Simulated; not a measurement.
# Zn2Pd6O8, a composed functional: a self-consistent calculation at fixed positions

Program: an electronic-structure code (development build), plane waves with its own PAW datasets. The cell is a known structure type with other elements put in, at an estimated volume. It was generated, and needn't be a real material.

## Input

Lengths are in Å, energies in eV and positions fractional. Keys for the starting density, mixing and convergence are left out.

```yaml
crystal:
  lattice:
    - [5.61353711, 0.0, 0.0]
    - [0.0, 5.61353711, 0.0]
    - [0.0, 0.0, 5.61353711]
  atoms:
    - { symbol: Zn, position: [0.0, 0.0, 0.0] }
    - { symbol: Zn, position: [0.5, 0.5, 0.5] }
    - { symbol: Pd, position: [0.25, 0.0, 0.5] }
    - { symbol: Pd, position: [0.5, 0.75, 0.0] }
    - { symbol: Pd, position: [0.75, 0.0, 0.5] }
    - { symbol: Pd, position: [0.5, 0.25, 0.0] }
    - { symbol: Pd, position: [0.0, 0.5, 0.75] }
    - { symbol: Pd, position: [0.0, 0.5, 0.25] }
    - { symbol: O, position: [0.25, 0.25, 0.25] }
    - { symbol: O, position: [0.25, 0.75, 0.75] }
    - { symbol: O, position: [0.75, 0.75, 0.25] }
    - { symbol: O, position: [0.75, 0.25, 0.75] }
    - { symbol: O, position: [0.75, 0.75, 0.75] }
    - { symbol: O, position: [0.75, 0.25, 0.25] }
    - { symbol: O, position: [0.25, 0.25, 0.75] }
    - { symbol: O, position: [0.25, 0.75, 0.25] }
kpoints:
  mp_grid: { grid: [3, 3, 3], shift: [0.0, 0.0, 0.0] }
magnetization:
  spin_polarized: false
scf:
  occupations: { method: fermi_dirac }
  lower_state_search: "off"
hamiltonian:
  pseudopotentials: { kind: paw }
  xc:
    exchange: { pbe: { weight: 1.0, kappa: 0.578, mu: 0.1659 } }
    correlation: pbesol
basis:
  ecutwfc: 420
```

## Result

- Free energy: -52717.4915 eV per cell, -3294.8432 eV per atom (its zero depends on the PAW datasets)
- Energy extrapolated to zero smearing: -52717.4330 eV per cell
- Valence electrons: 180
- k-points at the start of the run: 4
- Spin: not polarised

Electrons near each atom are the smooth valence density's integral over a sphere (radii in Å: Zn 1.40, Pd 1.40, O 0.95). The spheres may overlap, only waves up to 11 Å⁻¹ are summed, and the values aren't ionic charges.

| Atom | Electrons |
|---|---|
| Zn 1 | 10.87 |
| Zn 2 | 10.87 |
| Pd 3 | 17.85 |
| Pd 4 | 17.85 |
| Pd 5 | 17.85 |
| Pd 6 | 17.85 |
| Pd 7 | 17.85 |
| Pd 8 | 17.85 |
| O 9 | 5.69 |
| O 10 | 5.69 |
| O 11 | 5.69 |
| O 12 | 5.69 |
| O 13 | 5.69 |
| O 14 | 5.69 |
| O 15 | 5.69 |
| O 16 | 5.69 |

Long-wave Fourier components of the smooth valence density, as its integral over the cell times exp(-iG·r), in electrons:

| h k l | d, Å | Re | Im |
|---|---|---|---|
| 0 1 1 | 3.969 | -8.63 | 0.00 |
| 0 1 -1 | 3.969 | -8.63 | 0.00 |
| 1 0 1 | 3.969 | -8.63 | 0.00 |
| 1 0 -1 | 3.969 | -8.63 | 0.00 |
| 1 1 0 | 3.969 | -8.63 | 0.00 |
| 1 -1 0 | 3.969 | -8.63 | 0.00 |
| 0 0 2 | 2.807 | 4.91 | 0.00 |
| 0 2 0 | 2.807 | 4.91 | 0.00 |
| 2 0 0 | 2.807 | 4.91 | 0.00 |
| 0 1 2 | 2.510 | 39.3 | 0.00 |
| 0 1 -2 | 2.510 | 39.3 | 0.00 |
| 0 2 1 | 2.510 | -39.3 | 0.00 |
| 0 2 -1 | 2.510 | -39.3 | 0.00 |
| 1 0 2 | 2.510 | -39.3 | 0.00 |

This state isn't known to be the ground state.
